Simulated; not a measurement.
# Li4Si2Zr, PBE: a self-consistent calculation at fixed positions

Program: an electronic-structure code (development build), plane waves with its own PAW datasets. The cell is a known structure type with other elements put in, then strained and with its atoms displaced. It was generated, and needn't be a real material.

## Input

Lengths are in Å, energies in eV and positions fractional. Keys for the starting density, mixing and convergence are left out.

```yaml
crystal:
  lattice:
    - [4.698152, -0.026376, -0.003514]
    - [-2.371918, 4.094432, -0.010582]
    - [-2.361201, 1.355312, 6.03853]
  atoms:
    - { symbol: Li, position: [0.771779, 0.18288, 0.345853] }
    - { symbol: Li, position: [0.171091, 0.755681, 0.652827] }
    - { symbol: Li, position: [0.973028, 0.08212, 0.774118] }
    - { symbol: Li, position: [0.110401, 0.934599, 0.195735] }
    - { symbol: Si, position: [0.614312, 0.364433, 0.931038] }
    - { symbol: Si, position: [0.331922, 0.609296, 0.066129] }
    - { symbol: Zr, position: [0.485318, 0.5477, 0.477618] }
kpoints:
  mp_grid: { grid: [5, 5, 3], shift: [0.0, 0.5, 0.5] }
magnetization:
  spin_polarized: false
scf:
  occupations: { method: fermi_dirac }
  lower_state_search: "off"
hamiltonian:
  pseudopotentials: { kind: paw }
  xc: pbe
basis:
  ecutwfc: 420
```

## Result

- Free energy: -6272.5852 eV per cell, -896.0836 eV per atom (its zero depends on the PAW datasets)
- Energy extrapolated to zero smearing: -6272.5059 eV per cell
- Valence electrons: 32
- k-points at the start of the run: 38
- Spin: not polarised

Electrons near each atom are the smooth valence density's integral over a sphere (radii in Å: Li 1.40, Si 1.40, Zr 1.40). The spheres may overlap, only waves up to 11 Å⁻¹ are summed, and the values aren't ionic charges.

| Atom | Electrons |
|---|---|
| Li 1 | 2.95 |
| Li 2 | 2.90 |
| Li 3 | 2.79 |
| Li 4 | 2.80 |
| Si 5 | 3.11 |
| Si 6 | 3.23 |
| Zr 7 | 10.07 |

Long-wave Fourier components of the smooth valence density, as its integral over the cell times exp(-iG·r), in electrons:

| h k l | d, Å | Re | Im |
|---|---|---|---|
| 0 0 1 | 6.041 | -6.11 | -1.24 |
| 1 -1 -1 | 3.990 | -5.40 | -3.26 |
| 0 1 0 | 3.986 | -5.36 | 2.04 |
| 1 0 0 | 3.951 | -4.96 | -1.97 |
| 1 -1 0 | 3.731 | 5.44 | 2.28 |
| 0 1 1 | 3.713 | 4.78 | -1.88 |
| 1 0 -1 | 3.705 | 4.85 | -2.13 |
| 0 1 -1 | 3.041 | 4.92 | -2.11 |
| 1 -1 -2 | 3.034 | 6.37 | 0.71 |
| 0 0 2 | 3.020 | 2.29 | 0.99 |
| 1 0 1 | 3.014 | 5.25 | 1.53 |
| 1 -1 1 | 2.715 | -2.87 | -2.35 |
| 1 0 -2 | 2.707 | -4.02 | 2.40 |
| 0 1 2 | 2.702 | -4.19 | 0.36 |

This state isn't known to be the ground state.
